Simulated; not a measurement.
# Se6P2Hg2, PBE: a self-consistent calculation at fixed positions

Program: an electronic-structure code (development build), plane waves with its own PAW datasets. The cell is a known structure type with other elements put in, at an estimated volume. It was generated, and needn't be a real material.

## Input

Lengths are in Å, energies in eV and positions fractional. Keys for the starting density, mixing and convergence are left out.

```yaml
crystal:
  lattice:
    - [6.601285, 0.0, 0.0]
    - [-3.220618, 5.774435, 0.0]
    - [-2.034763, -2.066798, 6.942647]
  atoms:
    - { symbol: Se, position: [0.0761, 0.3345, 0.1901] }
    - { symbol: Se, position: [0.9239, 0.6655, 0.8099] }
    - { symbol: Se, position: [0.2883, 0.2543, 0.7368] }
    - { symbol: Se, position: [0.7117, 0.7457, 0.2632] }
    - { symbol: Se, position: [0.5024, 0.1401, 0.2804] }
    - { symbol: Se, position: [0.4976, 0.8599, 0.7196] }
    - { symbol: P, position: [0.4546, 0.4375, 0.3312] }
    - { symbol: P, position: [0.5454, 0.5625, 0.6688] }
    - { symbol: Hg, position: [0.8822, 0.2511, 0.661] }
    - { symbol: Hg, position: [0.1178, 0.7489, 0.339] }
kpoints:
  mp_grid: { grid: [4, 3, 3], shift: [0.5, 0.5, 0.5] }
magnetization:
  spin_polarized: false
scf:
  occupations: { method: fermi_dirac }
  lower_state_search: "off"
hamiltonian:
  pseudopotentials: { kind: paw }
  xc: pbe
basis:
  ecutwfc: 420
```

## Result

- Free energy: -61953.7693 eV per cell, -6195.3769 eV per atom (its zero depends on the PAW datasets)
- Energy extrapolated to zero smearing: -61953.7691 eV per cell
- Valence electrons: 146
- k-points at the start of the run: 18
- Spin: not polarised

Electrons near each atom are the smooth valence density's integral over a sphere (radii in Å: Se 1.40, P 1.39, Hg 1.40). The spheres may overlap, only waves up to 11 Å⁻¹ are summed, and the values aren't ionic charges.

| Atom | Electrons |
|---|---|
| Se 1 | 15.08 |
| Se 2 | 15.08 |
| Se 3 | 15.10 |
| Se 4 | 15.10 |
| Se 5 | 15.07 |
| Se 6 | 15.07 |
| P 7 | 5.19 |
| P 8 | 5.19 |
| Hg 9 | 18.52 |
| Hg 10 | 18.52 |

Long-wave Fourier components of the smooth valence density, as the integral over the cell of the density times exp(-iG·r), in electrons:

| h k l | d, Å | Re | Im |
|---|---|---|---|
| 0 0 1 | 6.943 | -20.3 | 0.00 |
| 1 -1 0 | 5.667 | -8.30 | 0.00 |
| 0 1 0 | 5.534 | -4.00 | 0.00 |
| 1 0 0 | 5.351 | 8.56 | 0.00 |
| 1 0 -1 | 5.297 | 10.5 | 0.00 |
| 0 1 -1 | 5.094 | -15.8 | 0.00 |
| 1 -1 -1 | 4.628 | 19.3 | 0.00 |
| 1 -1 1 | 4.186 | -0.58 | 0.00 |
| 0 1 1 | 3.828 | 3.94 | 0.00 |
| 1 0 1 | 3.634 | -0.23 | 0.00 |
| 1 0 -2 | 3.584 | -1.25 | 0.00 |
| 0 0 2 | 3.471 | -76.6 | 0.00 |
| 0 1 -2 | 3.411 | 31.8 | 0.00 |
| 1 1 -1 | 3.336 | -33.2 | 0.00 |

This state isn't known to be the ground state.
